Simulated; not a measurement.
# Mg3Au3Gd3, r2SCAN: a self-consistent calculation at fixed positions

Program: an electronic-structure code (development build), plane waves with its own PAW datasets. The cell is strained, with displaced atoms. It was generated, and needn't be a real material.

## Input

Lengths are in Å, energies in eV and positions fractional. Keys for the starting density, mixing and convergence are left out.

```yaml
crystal:
  lattice:
    - [3.749882, 6.538206, -0.019458]
    - [-3.717498, 6.519509, 0.091413]
    - [-0.060502, 0.02267, 4.183555]
  atoms:
    - { symbol: Mg, position: [0.751376, 0.248529, 0.512482] }
    - { symbol: Mg, position: [0.234641, 0.002422, 0.494929] }
    - { symbol: Mg, position: [0.008205, 0.747394, 0.512409] }
    - { symbol: Au, position: [0.99306, 0.994927, 0.003668] }
    - { symbol: Au, position: [0.327403, 0.333904, 0.497824] }
    - { symbol: Au, position: [0.655532, 0.67721, 0.51919] }
    - { symbol: Gd, position: [0.414483, 0.595504, 0.995172] }
    - { symbol: Gd, position: [0.584908, 0.999577, 0.989474] }
    - { symbol: Gd, position: [0.99321, 0.421211, 0.999915] }
kpoints:
  mp_grid: { grid: [3, 3, 4], shift: [0.0, 0.0, 0.5] }
magnetization:
  spin_polarized: false
scf:
  occupations: { method: gaussian, width: 0.0571 }
  lower_state_search: standard
hamiltonian:
  pseudopotentials: { kind: paw }
  xc: r2scan
basis:
  ecutwfc: 500
```

## Result

- Free energy: -73290.5570 eV per cell, -8143.3952 eV per atom (its zero depends on the PAW datasets)
- Energy extrapolated to zero smearing: -73290.5493 eV per cell
- Valence electrons: 141
- k-points at the start of the run: 18
- Spin: not polarised

Electrons near each atom are the smooth valence density's integral over a sphere (radii in Å: Mg 1.40, Au 1.40, Gd 1.40). The spheres may overlap, only waves up to 11 Å⁻¹ are summed, and the values aren't ionic charges.

| Atom | Electrons |
|---|---|
| Mg 1 | 9.02 |
| Mg 2 | 9.04 |
| Mg 3 | 9.05 |
| Au 4 | 18.00 |
| Au 5 | 17.97 |
| Au 6 | 17.99 |
| Gd 7 | 15.86 |
| Gd 8 | 15.85 |
| Gd 9 | 15.84 |

Long-wave Fourier components of the smooth valence density, as the integral over the cell of the density times exp(-iG·r), in electrons:

| h k l | d, Å | Re | Im |
|---|---|---|---|
| 1 1 0 | 6.529 | -1.69 | -0.10 |
| 1 0 0 | 6.495 | -1.75 | 0.00 |
| 0 1 0 | 6.466 | -1.10 | 2.43 |
| 0 0 1 | 4.182 | 0.64 | 3.55 |
| 2 1 0 | 3.768 | 19.1 | -5.51 |
| 1 2 0 | 3.751 | 20.1 | 10.2 |
| 1 -1 0 | 3.732 | 17.3 | 10.2 |
| 0 1 1 | 3.562 | 8.24 | 0.58 |
| 1 0 -1 | 3.549 | 12.7 | 3.79 |
| 1 1 1 | 3.539 | 10.3 | -0.38 |
| 1 1 -1 | 3.504 | 9.49 | 1.11 |
| 1 0 1 | 3.485 | 7.45 | 0.71 |
| 0 1 -1 | 3.463 | 11.6 | 1.95 |
| 2 2 0 | 3.264 | 15.3 | -0.56 |

This state isn't known to be the ground state. Spin polarisation was switched off, and a magnetic state may lie much lower.
